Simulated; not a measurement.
# F3RbCa, a composed functional: a self-consistent calculation at fixed positions

Program: an electronic-structure code (development build), plane waves with its own PAW datasets. The cell is disordered. It was generated, and needn't be a real material.

## Input

Lengths are in Å, energies in eV and positions fractional. Keys for the starting density, mixing and convergence are left out.

```yaml
crystal:
  lattice:
    - [4.492835, 0.415007, 0.211045]
    - [-0.932643, 5.00505, 0.414929]
    - [0.669035, 0.447239, 3.977626]
  atoms:
    - { symbol: F, position: [0.633787, 0.368397, 0.8427] }
    - { symbol: F, position: [0.763424, 0.028403, 0.762317] }
    - { symbol: F, position: [0.696176, 0.573333, 0.163085] }
    - { symbol: Rb, position: [0.291251, 0.75238, 0.616048] }
    - { symbol: Ca, position: [0.973012, 0.202183, 0.176688] }
kpoints:
  mp_grid: { grid: [4, 4, 5], shift: [0.5, 0.5, 0.0] }
magnetization:
  spin_polarized: false
scf:
  occupations: { method: fermi_dirac }
  lower_state_search: "off"
hamiltonian:
  pseudopotentials: { kind: paw }
  xc: { exchange: b88, correlation: lyp }
basis:
  ecutwfc: 420
```

## Result

- Free energy: -7537.0566 eV per cell, -1507.4113 eV per atom (its zero depends on the PAW datasets)
- Energy extrapolated to zero smearing: -7537.0537 eV per cell
- Valence electrons: 40
- k-points at the start of the run: 40
- Spin: not polarised

Electrons near each atom are the smooth valence density's integral over a sphere (radii in Å: F 0.96, Rb 1.40, Ca 1.40). The spheres may overlap, only waves up to 11 Å⁻¹ are summed, and the values aren't ionic charges.

| Atom | Electrons |
|---|---|
| F 1 | 6.72 |
| F 2 | 6.72 |
| F 3 | 6.70 |
| Rb 4 | 7.49 |
| Ca 5 | 8.38 |

Long-wave Fourier components of the smooth valence density, as the integral over the cell of the density times exp(-iG·r), in electrons:

| h k l | d, Å | Re | Im |
|---|---|---|---|
| 0 1 0 | 5.003 | -1.63 | -3.75 |
| 1 0 0 | 4.371 | -0.42 | 12.9 |
| 0 0 1 | 3.893 | 5.96 | 3.80 |
| 1 -1 0 | 3.521 | -0.76 | 3.17 |
| 0 1 1 | 3.385 | -5.25 | -1.88 |
| 1 0 1 | 3.326 | -0.30 | 2.26 |
| 1 1 0 | 3.102 | 13.3 | -6.52 |
| 1 1 1 | 2.848 | -12.5 | 3.11 |
| 0 1 -1 | 2.833 | -2.55 | -11.2 |
| 1 -1 1 | 2.698 | 4.59 | -9.66 |
| 1 0 -1 | 2.615 | 1.26 | 13.7 |
| 1 -1 -1 | 2.533 | 4.15 | 4.02 |
| 0 2 0 | 2.502 | 0.03 | -3.34 |
| 0 2 1 | 2.304 | -5.81 | 2.43 |

This state isn't known to be the ground state.
